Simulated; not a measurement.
# S15SeMg4Sc8, r2SCAN: a self-consistent calculation at fixed positions

Program: an electronic-structure code (development build), plane waves with its own PAW datasets. The cell is a crystal's, with a point defect. It was generated, and needn't be a real material.

## Input

Lengths are in Å, energies in eV and positions fractional. Keys for the starting density, mixing and convergence are left out.

```yaml
crystal:
  lattice:
    - [-10.71564, 5.417618, 5.735302]
    - [5.163924, 0.051493, 5.296017]
    - [5.249396, 5.234749, -0.033979]
  atoms:
    - { symbol: S, position: [0.184048, 0.55941, 0.5807] }
    - { symbol: S, position: [0.693478, 0.098403, 0.045545] }
    - { symbol: S, position: [0.183744, 0.032175, 0.111835] }
    - { symbol: S, position: [0.702729, 0.557963, 0.576541] }
    - { symbol: S, position: [0.191002, 0.58221, 0.055094] }
    - { symbol: S, position: [0.682755, 0.076301, 0.539475] }
    - { symbol: S, position: [0.447159, 0.853679, 0.300554] }
    - { symbol: S, position: [0.936016, 0.319646, 0.789614] }
    - { symbol: S, position: [0.416125, 0.797021, 0.819422] }
    - { symbol: S, position: [0.9245, 0.297328, 0.339565] }
    - { symbol: S, position: [0.429766, 0.302178, 0.311897] }
    - { symbol: S, position: [0.928421, 0.828465, 0.779248] }
    - { symbol: S, position: [0.21408, 0.994251, 0.612313] }
    - { symbol: Se, position: [0.689043, 0.546075, 0.060751] }
    - { symbol: S, position: [0.417038, 0.311751, 0.836008] }
    - { symbol: S, position: [0.955039, 0.866535, 0.303519] }
    - { symbol: Mg, position: [0.002286, 0.98288, 0.017156] }
    - { symbol: Mg, position: [0.506847, 0.477285, 0.508673] }
    - { symbol: Mg, position: [0.109912, 0.40739, 0.320132] }
    - { symbol: Mg, position: [0.62504, 0.808798, 0.93953] }
    - { symbol: Sc, position: [0.3166, 0.92636, 0.948602] }
    - { symbol: Sc, position: [0.817288, 0.480499, 0.39695] }
    - { symbol: Sc, position: [0.055085, 0.701569, 0.678975] }
    - { symbol: Sc, position: [0.563103, 0.180438, 0.197296] }
    - { symbol: Sc, position: [0.294188, 0.91234, 0.417871] }
    - { symbol: Sc, position: [0.826375, 0.398583, 0.945381] }
    - { symbol: Sc, position: [0.321004, 0.411639, 0.941535] }
    - { symbol: Sc, position: [0.826763, 0.959672, 0.447116] }
kpoints:
  mp_grid: { grid: [2, 3, 3], shift: [0.0, 0.0, 0.0] }
magnetization:
  spin_polarized: false
scf:
  occupations: { method: fermi_dirac }
  lower_state_search: "off"
hamiltonian:
  pseudopotentials: { kind: paw }
  xc: r2scan
basis:
  ecutwfc: 500
```

## Result

- Free energy: -43944.8613 eV per cell, -1569.4593 eV per atom (its zero depends on the PAW datasets)
- Energy extrapolated to zero smearing: -43944.8612 eV per cell
- Valence electrons: 234
- k-points at the start of the run: 10
- Spin: not polarised

Electrons near each atom are the smooth valence density's integral over a sphere (radii in Å: S 1.32, Se 1.40, Mg 1.40, Sc 1.40). The spheres may overlap, only waves up to 11 Å⁻¹ are summed, and the values aren't ionic charges.

| Atom | Electrons |
|---|---|
| S 1 | 5.44 |
| S 2 | 5.46 |
| S 3 | 5.57 |
| S 4 | 5.40 |
| S 5 | 5.50 |
| S 6 | 5.37 |
| S 7 | 5.49 |
| S 8 | 5.47 |
| S 9 | 5.44 |
| S 10 | 5.58 |
| S 11 | 5.47 |
| S 12 | 5.54 |
| S 13 | 5.54 |
| Se 14 | 15.51 |
| S 15 | 5.64 |
| S 16 | 5.56 |
| Mg 17 | 9.51 |
| Mg 18 | 8.97 |
| Mg 19 | 9.11 |
| Mg 20 | 9.43 |
| Sc 21 | 9.68 |
| Sc 22 | 9.51 |
| Sc 23 | 9.48 |
| Sc 24 | 9.61 |
| Sc 25 | 9.81 |
| Sc 26 | 9.57 |
| Sc 27 | 9.82 |
| Sc 28 | 9.69 |

Long-wave Fourier components of the smooth valence density, as its integral over the cell times exp(-iG·r), in electrons:

| h k l | d, Å | Re | Im |
|---|---|---|---|
| 1 0 0 | 12.645 | -0.27 | 8.41 |
| 0 1 0 | 6.367 | -8.27 | 5.74 |
| 2 0 0 | 6.322 | -14.8 | 7.13 |
| 0 0 1 | 6.319 | 13.7 | -11.6 |
| 1 -1 -1 | 6.302 | 10.8 | -4.22 |
| 1 0 -1 | 6.141 | -20.2 | -3.50 |
| 0 1 1 | 6.090 | -19.0 | -7.87 |
| 1 -1 0 | 6.014 | -5.87 | -22.5 |
| 1 1 0 | 5.408 | 10.0 | -9.59 |
| 2 -1 -1 | 5.278 | -0.99 | 7.40 |
| 1 0 1 | 5.265 | -2.26 | 6.85 |
| 2 0 -1 | 4.968 | 0.05 | -7.78 |
| 1 1 1 | 4.923 | -6.63 | -11.2 |
| 2 -1 0 | 4.814 | -2.81 | 14.1 |

This state isn't known to be the ground state.
